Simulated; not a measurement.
# KClO4Br2Au2Sn2, PBE: a self-consistent calculation at fixed positions

Program: an electronic-structure code (development build), plane waves with its own PAW datasets. The cell is a stack of two films. It was generated, and needn't be a real material.

## Input

Lengths are in Å, energies in eV and positions fractional. Keys for the starting density, mixing and convergence are left out.

```yaml
crystal:
  lattice:
    - [5.082178, -0.090911, 0.029423]
    - [-0.135118, 7.68146, 0.001291]
    - [0.042964, 0.001269, 7.27597]
  atoms:
    - { symbol: K, position: [0.40382, 0.015537, 0.285084] }
    - { symbol: Cl, position: [0.454783, 0.489332, 0.264109] }
    - { symbol: O, position: [0.68321, 0.602841, 0.294831] }
    - { symbol: O, position: [0.944791, 0.831946, 0.075345] }
    - { symbol: O, position: [0.204923, 0.619986, 0.299243] }
    - { symbol: O, position: [0.439319, 0.357593, 0.104743] }
    - { symbol: Br, position: [0.026503, 0.594935, 0.875039] }
    - { symbol: Br, position: [0.047902, 0.090195, 0.940594] }
    - { symbol: Au, position: [0.068229, 0.312345, 0.550767] }
    - { symbol: Au, position: [0.517878, 0.769167, 0.713431] }
    - { symbol: Sn, position: [0.049562, 0.892181, 0.558333] }
    - { symbol: Sn, position: [0.614703, 0.36423, 0.732729] }
kpoints:
  mp_grid: { grid: [4, 3, 3], shift: [0.5, 0.5, 0.0] }
magnetization:
  spin_polarized: false
scf:
  occupations: { method: fermi_dirac }
  lower_state_search: "off"
hamiltonian:
  pseudopotentials: { kind: paw }
  xc: pbe
basis:
  ecutwfc: 420
```

## Result

- Free energy: -48788.5620 eV per cell, -4065.7135 eV per atom (its zero depends on the PAW datasets)
- Energy extrapolated to zero smearing: -48788.5121 eV per cell
- Valence electrons: 120
- k-points at the start of the run: 18
- Spin: not polarised

Electrons near each atom are the smooth valence density's integral over a sphere (radii in Å: K 1.40, Cl 1.28, O 0.95, Br 1.40, Au 1.40, Sn 1.40). The spheres may overlap, only waves up to 11 Å⁻¹ are summed, and the values aren't ionic charges.

| Atom | Electrons |
|---|---|
| K 1 | 7.86 |
| Cl 2 | 8.45 |
| O 3 | 5.88 |
| O 4 | 5.29 |
| O 5 | 5.59 |
| O 6 | 5.75 |
| Br 7 | 5.94 |
| Br 8 | 5.91 |
| Au 9 | 17.74 |
| Au 10 | 17.70 |
| Sn 11 | 11.98 |
| Sn 12 | 11.98 |

Long-wave Fourier components of the smooth valence density, as its integral over the cell times exp(-iG·r), in electrons:

| h k l | d, Å | Re | Im |
|---|---|---|---|
| 0 1 0 | 7.678 | -10.7 | 6.62 |
| 0 0 1 | 7.276 | -19.5 | 14.8 |
| 0 1 1 | 5.283 | -0.56 | 4.85 |
| 0 1 -1 | 5.279 | 0.81 | 1.75 |
| 1 0 0 | 5.080 | -0.39 | -9.17 |
| 1 -1 0 | 4.307 | 14.4 | 1.31 |
| 1 0 1 | 4.188 | -17.9 | 8.27 |
| 1 1 0 | 4.169 | 7.17 | -11.6 |
| 1 0 -1 | 4.142 | 1.29 | 5.84 |
| 0 2 0 | 3.839 | -11.5 | 23.7 |
| 1 -1 1 | 3.722 | -7.41 | -15.4 |
| 1 -1 -1 | 3.691 | 13.6 | -8.93 |
| 0 0 2 | 3.638 | -13.9 | -16.2 |
| 1 1 1 | 3.633 | 19.3 | 20.3 |

This state isn't known to be the ground state.
